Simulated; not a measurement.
# PbGe4O9Se, a composed functional: a self-consistent calculation at fixed positions

Program: an electronic-structure code (development build), plane waves with its own PAW datasets. The cell is a crystal's, with a point defect. It was generated, and needn't be a real material.

## Input

Lengths are in Å, energies in eV and positions fractional. Keys for the starting density, mixing and convergence are left out.

```yaml
crystal:
  lattice:
    - [3.897199, 5.880635, 0.073398]
    - [3.852478, -5.852006, -0.037877]
    - [5.663229, -0.01985, -4.309047]
  atoms:
    - { symbol: Pb, position: [0.000797, 0.005561, 0.999441] }
    - { symbol: Ge, position: [0.305928, 0.68106, 0.999161] }
    - { symbol: O, position: [0.879128, 0.744244, 0.490406] }
    - { symbol: O, position: [0.279843, 0.14281, 0.491044] }
    - { symbol: Ge, position: [0.608548, 0.188067, 0.314455] }
    - { symbol: Ge, position: [0.80759, 0.396457, 0.680596] }
    - { symbol: O, position: [0.751441, 0.231429, 0.010853] }
    - { symbol: Ge, position: [0.985111, 0.009014, 0.497398] }
    - { symbol: O, position: [0.151004, 0.309015, 0.143354] }
    - { symbol: O, position: [0.701216, 0.848082, 0.84648] }
    - { symbol: O, position: [0.441336, 0.078415, 0.850417] }
    - { symbol: O, position: [0.915098, 0.553068, 0.155672] }
    - { symbol: O, position: [0.481015, 0.846406, 0.645394] }
    - { symbol: O, position: [0.149976, 0.529777, 0.361129] }
    - { symbol: Se, position: [0.304885, 0.907851, 0.293778] }
kpoints:
  mp_grid: { grid: [4, 4, 4], shift: [0.5, 0.0, 0.0] }
magnetization:
  spin_polarized: false
scf:
  occupations: { method: fermi_dirac }
  lower_state_search: "off"
hamiltonian:
  pseudopotentials: { kind: paw }
  xc: { exchange: r2scan, correlation: pbe }
basis:
  ecutwfc: 500
```

## Result

- Free energy: -39714.4029 eV per cell, -2647.6269 eV per atom (its zero depends on the PAW datasets)
- Energy extrapolated to zero smearing: -39714.3385 eV per cell
- Valence electrons: 140
- k-points at the start of the run: 32
- Spin: not polarised

Electrons near each atom are the smooth valence density's integral over a sphere (radii in Å: Pb 1.40, Ge 1.40, O 0.95, Se 1.40). The spheres may overlap, only waves up to 11 Å⁻¹ are summed, and the values aren't ionic charges.

| Atom | Electrons |
|---|---|
| Pb 1 | 11.71 |
| Ge 2 | 14.71 |
| O 3 | 5.87 |
| O 4 | 5.74 |
| Ge 5 | 14.15 |
| Ge 6 | 13.99 |
| O 7 | 5.88 |
| Ge 8 | 15.00 |
| O 9 | 5.86 |
| O 10 | 5.82 |
| O 11 | 5.73 |
| O 12 | 5.71 |
| O 13 | 5.88 |
| O 14 | 5.84 |
| Se 15 | 15.59 |

Long-wave Fourier components of the smooth valence density, as its integral over the cell times exp(-iG·r), in electrons:

| h k l | d, Å | Re | Im |
|---|---|---|---|
| 0 1 1 | 5.996 | -11.2 | 0.05 |
| 1 0 1 | 5.989 | -25.4 | -7.98 |
| 1 -1 0 | 5.865 | -24.4 | -9.09 |
| 1 0 0 | 4.409 | 9.89 | -4.21 |
| 0 1 0 | 4.350 | 24.9 | -0.92 |
| 0 0 1 | 4.334 | -2.38 | -13.4 |
| 1 1 1 | 3.587 | 19.9 | -0.17 |
| 1 -1 -1 | 3.518 | 1.44 | 6.47 |
| 1 1 2 | 3.485 | 5.26 | 12.6 |
| 1 -1 1 | 3.455 | -13.3 | 25.6 |
| 1 -2 -1 | 3.412 | 7.92 | -18.8 |
| 2 -1 1 | 3.408 | 15.9 | -5.28 |
| 2 0 1 | 3.080 | -18.2 | 3.22 |
| 0 2 1 | 3.041 | -18.0 | -7.38 |

This state isn't known to be the ground state.
